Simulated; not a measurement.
# GdH2, PBE: a self-consistent calculation at fixed positions

Program: an electronic-structure code (development build), plane waves with its own PAW datasets. The cell matches entry 9009015 of the Crystallography Open Database, at 1.013 times its volume per atom.

## Input

Lengths are in Å, energies in eV and positions fractional. Keys for the starting density, mixing and convergence are left out.

```yaml
crystal:
  lattice:
    - [0.0, 2.662962, 2.662962]
    - [2.662962, 0.0, 2.662962]
    - [2.662962, 2.662962, 0.0]
  atoms:
    - { symbol: Gd, position: [0.0, 0.0, 0.0] }
    - { symbol: H, position: [0.25, 0.25, 0.25] }
    - { symbol: H, position: [0.75, 0.75, 0.75] }
kpoints:
  mp_grid: { grid: [6, 6, 6], shift: [0.0, 0.0, 0.0] }
magnetization:
  spin_polarized: false
scf:
  occupations: { method: methfessel_paxton, width: 0.0486 }
  lower_state_search: "off"
hamiltonian:
  pseudopotentials: { kind: paw }
  xc: pbe
basis:
  ecutwfc: 420
```

## Result

- Free energy: -9358.4760 eV per cell, -3119.4920 eV per atom (its zero depends on the PAW datasets)
- Energy extrapolated to zero smearing: -9358.4778 eV per cell
- Valence electrons: 20
- k-points at the start of the run: 16
- Spin: not polarised

Electrons near each atom are the smooth valence density's integral over a sphere (radii in Å: Gd 1.40, H 0.66). The spheres may overlap, only waves up to 11 Å⁻¹ are summed, and the values aren't ionic charges.

| Atom | Electrons |
|---|---|
| Gd 1 | 15.82 |
| H 2 | 0.68 |
| H 3 | 0.68 |

Long-wave Fourier components of the smooth valence density, as its integral over the cell times exp(-iG·r), in electrons:

| h k l | d, Å | Re | Im |
|---|---|---|---|
| 0 0 1 | 3.075 | 10.7 | 0.00 |
| 0 1 0 | 3.075 | 10.7 | 0.00 |
| 1 0 0 | 3.075 | 10.7 | 0.00 |
| 1 1 1 | 3.075 | 10.7 | 0.00 |
| 0 1 1 | 2.663 | 8.05 | 0.00 |
| 1 0 1 | 2.663 | 8.05 | 0.00 |
| 1 1 0 | 2.663 | 8.05 | 0.00 |
| 0 1 -1 | 1.883 | 6.89 | 0.00 |
| 1 0 -1 | 1.883 | 6.89 | 0.00 |
| 1 1 2 | 1.883 | 6.89 | 0.00 |
| 1 -1 0 | 1.883 | 6.89 | 0.00 |
| 1 2 1 | 1.883 | 6.89 | 0.00 |
| 2 1 1 | 1.883 | 6.89 | 0.00 |
| 0 1 2 | 1.606 | 4.34 | 0.00 |

This state isn't known to be the ground state.
